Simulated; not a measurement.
# Ga2SiMn3P3, PBE: a self-consistent calculation at fixed positions

Program: an electronic-structure code (development build), plane waves with its own PAW datasets. The cell is a known structure type with other elements put in, at an estimated volume. It was generated, and needn't be a real material.

## Input

Lengths are in Å, energies in eV and positions fractional. Keys for the starting density, mixing and convergence are left out.

```yaml
crystal:
  lattice:
    - [3.299601, 5.715077, 0.0]
    - [-3.299601, 5.715077, 0.0]
    - [0.0, 0.0, 4.028517]
  atoms:
    - { symbol: Ga, position: [0.3333, 0.3334, 0.0] }
    - { symbol: Ga, position: [0.6667, 0.6666, 0.0] }
    - { symbol: Si, position: [0.0, 0.0, 0.5] }
    - { symbol: Mn, position: [0.237, 0.763, 0.0] }
    - { symbol: Mn, position: [0.763, 0.0, 0.0] }
    - { symbol: Mn, position: [0.0, 0.237, 0.0] }
    - { symbol: P, position: [0.567, 0.433, 0.5] }
    - { symbol: P, position: [0.433, 0.0, 0.5] }
    - { symbol: P, position: [0.0, 0.567, 0.5] }
kpoints:
  mp_grid: { grid: [3, 3, 5], shift: [0.0, 0.0, 0.5] }
magnetization:
  spin_polarized: false
scf:
  occupations: { method: fermi_dirac }
  lower_state_search: "off"
hamiltonian:
  pseudopotentials: { kind: paw }
  xc: pbe
basis:
  ecutwfc: 420
```

## Result

- Free energy: -22159.4570 eV per cell, -2462.1619 eV per atom (its zero depends on the PAW datasets)
- Energy extrapolated to zero smearing: -22159.2060 eV per cell
- Valence electrons: 90
- k-points at the start of the run: 12
- Spin: not polarised

Electrons near each atom are the smooth valence density's integral over a sphere (radii in Å: Ga 1.40, Si 1.40, Mn 1.40, P 1.39). The spheres may overlap, only waves up to 11 Å⁻¹ are summed, and the values aren't ionic charges.

| Atom | Electrons |
|---|---|
| Ga 1 | 12.06 |
| Ga 2 | 12.06 |
| Si 3 | 3.37 |
| Mn 4 | 14.37 |
| Mn 5 | 14.37 |
| Mn 6 | 14.37 |
| P 7 | 4.06 |
| P 8 | 4.05 |
| P 9 | 4.06 |

Long-wave Fourier components of the smooth valence density, as its integral over the cell times exp(-iG·r), in electrons:

| h k l | d, Å | Re | Im |
|---|---|---|---|
| 1 1 0 | 5.715 | 3.80 | 0.00 |
| 1 0 0 | 5.715 | 3.80 | 0.00 |
| 0 1 0 | 5.715 | 3.78 | 0.00 |
| 0 0 1 | 4.029 | 46.7 | 0.00 |
| 2 1 0 | 3.300 | 8.96 | -16.8 |
| 1 2 0 | 3.300 | 8.96 | 16.8 |
| 1 -1 0 | 3.300 | 8.96 | 16.8 |
| 1 0 1 | 3.293 | 3.66 | 0.00 |
| 1 0 -1 | 3.293 | 3.66 | 0.00 |
| 1 1 1 | 3.293 | 3.66 | 0.00 |
| 1 1 -1 | 3.293 | 3.66 | 0.00 |
| 0 1 1 | 3.293 | 3.65 | 0.00 |
| 0 1 -1 | 3.293 | 3.65 | 0.00 |
| 2 2 0 | 2.857 | -14.1 | 0.00 |

This state isn't known to be the ground state.
